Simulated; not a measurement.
# Er4Zr2S6, r2SCAN: a self-consistent calculation at fixed positions

Program: an electronic-structure code (development build), plane waves with its own PAW datasets. The cell is disordered. It was generated, and needn't be a real material.

## Input

Lengths are in Å, energies in eV and positions fractional. Keys for the starting density, mixing and convergence are left out.

```yaml
crystal:
  lattice:
    - [7.03059, -0.514981, 0.806948]
    - [-1.880004, 6.463061, 0.600474]
    - [-1.956791, -1.275344, 6.596852]
  atoms:
    - { symbol: Er, position: [0.05614, 0.460528, 0.13135] }
    - { symbol: Er, position: [0.261157, 0.274991, 0.768153] }
    - { symbol: Er, position: [0.95348, 0.923105, 0.04527] }
    - { symbol: Zr, position: [0.206728, 0.754497, 0.746882] }
    - { symbol: Zr, position: [0.655066, 0.083953, 0.701927] }
    - { symbol: Er, position: [0.484724, 0.036752, 0.20458] }
    - { symbol: S, position: [0.706068, 0.498431, 0.84252] }
    - { symbol: S, position: [0.899828, 0.056976, 0.425863] }
    - { symbol: S, position: [0.518994, 0.667291, 0.003724] }
    - { symbol: S, position: [0.906988, 0.416966, 0.504863] }
    - { symbol: S, position: [0.803546, 0.737952, 0.594345] }
    - { symbol: S, position: [0.731841, 0.579623, 0.26804] }
kpoints:
  mp_grid: { grid: [3, 3, 3], shift: [0.0, 0.0, 0.5] }
magnetization:
  spin_polarized: false
scf:
  occupations: { method: gaussian, width: 0.1087 }
  lower_state_search: standard
hamiltonian:
  pseudopotentials: { kind: paw }
  xc: r2scan
basis:
  ecutwfc: 500
```

## Result

- Free energy: -62214.8970 eV per cell, -5184.5747 eV per atom (its zero depends on the PAW datasets)
- Energy extrapolated to zero smearing: -62214.6396 eV per cell
- Valence electrons: 148
- k-points at the start of the run: 14
- Spin: not polarised

Electrons near each atom are the smooth valence density's integral over a sphere (radii in Å: Er 1.40, Zr 1.40, S 1.32). The spheres may overlap, only waves up to 11 Å⁻¹ are summed, and the values aren't ionic charges.

| Atom | Electrons |
|---|---|
| Er 1 | 19.91 |
| Er 2 | 19.92 |
| Er 3 | 19.97 |
| Zr 4 | 9.83 |
| Zr 5 | 9.79 |
| Er 6 | 19.86 |
| S 7 | 5.35 |
| S 8 | 5.33 |
| S 9 | 5.36 |
| S 10 | 5.35 |
| S 11 | 5.33 |
| S 12 | 5.32 |

Long-wave Fourier components of the smooth valence density, as its integral over the cell times exp(-iG·r), in electrons:

| h k l | d, Å | Re | Im |
|---|---|---|---|
| 0 0 1 | 6.895 | 30.8 | 0.36 |
| 1 0 0 | 6.587 | 16.5 | -3.03 |
| 0 1 0 | 6.352 | 11.5 | -7.12 |
| 1 -1 0 | 5.632 | -4.69 | 1.02 |
| 1 0 -1 | 5.230 | -3.13 | -5.08 |
| 0 1 -1 | 4.844 | -5.47 | 12.2 |
| 1 -1 -1 | 4.553 | 7.24 | -22.6 |
| 0 1 1 | 4.516 | 9.83 | 0.55 |
| 1 0 1 | 4.402 | 25.7 | -13.7 |
| 1 -1 1 | 4.193 | 8.84 | 24.5 |
| 1 1 0 | 3.949 | -31.3 | 16.9 |
| 1 1 -1 | 3.665 | 3.30 | -5.55 |
| 0 0 2 | 3.447 | -23.6 | -30.1 |
| 2 -1 0 | 3.443 | 20.8 | 9.47 |

This state isn't known to be the ground state.
